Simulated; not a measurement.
# OH2, PBE: a self-consistent calculation at fixed positions

Program: an electronic-structure code (development build), plane waves with its own PAW datasets. The system is an isolated atom, molecule or cluster in a periodic box.

## Input

Lengths are in Å, energies in eV and positions fractional. Keys for the starting density, mixing and convergence are left out.

```yaml
crystal:
  lattice:
    - [9.142204, 0.0, 0.0]
    - [0.0, 9.306141, 0.0]
    - [0.0, 0.0, 9.093129]
  atoms:
    - { symbol: O, position: [0.488745457, 0.535164918, 0.542852806] }
    - { symbol: H, position: [0.45469325, 0.446683384, 0.523792361] }
    - { symbol: H, position: [0.54530675, 0.553316616, 0.457147194] }
kpoints:
  mp_grid: { grid: [1, 1, 1], shift: [0.0, 0.0, 0.0] }
magnetization:
  spin_polarized: false
scf:
  occupations: { method: fermi_dirac, width: 0.0236 }
  lower_state_search: "off"
hamiltonian:
  pseudopotentials: { kind: paw }
  xc: pbe
basis:
  ecutwfc: 420
```

## Result

- Free energy: -599.0528 eV per cell, -199.6843 eV per atom (its zero depends on the PAW datasets)
- Energy extrapolated to zero smearing: -599.0528 eV per cell
- Valence electrons: 8
- k-points at the start of the run: 1
- Spin: not polarised

Electrons near each atom are the smooth valence density's integral over a sphere (radii in Å: O 0.95, H 0.66). The spheres may overlap, only waves up to 11 Å⁻¹ are summed, and the values aren't ionic charges.

| Atom | Electrons |
|---|---|
| O 1 | 6.04 |
| H 2 | 1.26 |
| H 3 | 1.10 |

Long-wave Fourier components of the smooth valence density, as its integral over the cell times exp(-iG·r), in electrons:

| h k l | d, Å | Re | Im |
|---|---|---|---|
| 0 1 0 | 9.306 | -7.46 | 1.40 |
| 1 0 0 | 9.142 | -7.59 | -0.45 |
| 0 0 1 | 9.093 | -7.40 | 1.61 |
| 1 1 0 | 6.522 | 7.11 | -0.92 |
| 1 -1 0 | 6.522 | 7.06 | 1.75 |
| 0 1 1 | 6.504 | 6.63 | -2.80 |
| 0 1 -1 | 6.504 | 7.19 | 0.23 |
| 1 0 1 | 6.447 | 7.18 | -1.12 |
| 1 0 -1 | 6.447 | 6.88 | 1.97 |
| 1 1 1 | 5.300 | -6.46 | 2.32 |
| 1 1 -1 | 5.300 | -6.71 | -0.64 |
| 1 -1 1 | 5.300 | -6.96 | -0.20 |
| 1 -1 -1 | 5.300 | -6.14 | -3.04 |
| 0 2 0 | 4.653 | 6.06 | -2.42 |

This state isn't known to be the ground state.
